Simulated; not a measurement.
# La2Pt2, PBE: a self-consistent calculation at fixed positions

Program: an electronic-structure code (development build), plane waves with its own PAW datasets. The cell is a known structure type with other elements put in, then strained and with its atoms displaced. It was generated, and needn't be a real material.

## Input

Lengths are in Å, energies in eV and positions fractional. Keys for the starting density, mixing and convergence are left out.

```yaml
crystal:
  lattice:
    - [3.959751, -0.00538, -0.001026]
    - [1.987714, -5.760979, -0.034801]
    - [0.001217, -0.027901, -4.686352]
  atoms:
    - { symbol: La, position: [0.152356, 0.734704, 0.761029] }
    - { symbol: La, position: [0.779659, 0.283685, 0.232326] }
    - { symbol: Pt, position: [0.386443, 0.227537, 0.77263] }
    - { symbol: Pt, position: [0.586814, 0.794241, 0.254002] }
kpoints:
  mp_grid: { grid: [5, 3, 4], shift: [0.5, 0.5, 0.5] }
magnetization:
  spin_polarized: false
scf:
  occupations: { method: fermi_dirac }
  lower_state_search: "off"
hamiltonian:
  pseudopotentials: { kind: paw }
  xc: pbe
basis:
  ecutwfc: 420
```

## Result

- Free energy: -37550.5235 eV per cell, -9387.6309 eV per atom (its zero depends on the PAW datasets)
- Energy extrapolated to zero smearing: -37550.4745 eV per cell
- Valence electrons: 58
- k-points at the start of the run: 30
- Spin: not polarised

Electrons near each atom are the smooth valence density's integral over a sphere (radii in Å: La 1.40, Pt 1.40). The spheres may overlap, only waves up to 11 Å⁻¹ are summed, and the values aren't ionic charges.

| Atom | Electrons |
|---|---|
| La 1 | 8.24 |
| La 2 | 8.28 |
| Pt 3 | 16.99 |
| Pt 4 | 16.95 |

Long-wave Fourier components of the smooth valence density, as its integral over the cell times exp(-iG·r), in electrons:

| h k l | d, Å | Re | Im |
|---|---|---|---|
| 0 1 0 | 5.758 | 3.97 | -0.30 |
| 0 0 1 | 4.686 | 2.98 | -0.12 |
| 1 1 0 | 3.748 | -9.98 | 1.17 |
| 1 0 0 | 3.741 | -16.7 | -0.82 |
| 0 1 1 | 3.656 | 14.3 | -3.47 |
| 0 1 -1 | 3.614 | -14.3 | -1.19 |
| 1 1 1 | 2.933 | -18.6 | 0.45 |
| 1 0 -1 | 2.929 | -20.0 | -3.55 |
| 1 1 -1 | 2.921 | 17.8 | 1.95 |
| 1 0 1 | 2.919 | 18.5 | 1.67 |
| 0 2 0 | 2.879 | -26.0 | 3.44 |
| 1 2 0 | 2.760 | 5.63 | -0.99 |
| 1 -1 0 | 2.752 | 1.62 | -0.56 |
| 0 2 1 | 2.466 | 6.98 | -1.44 |

This state isn't known to be the ground state.
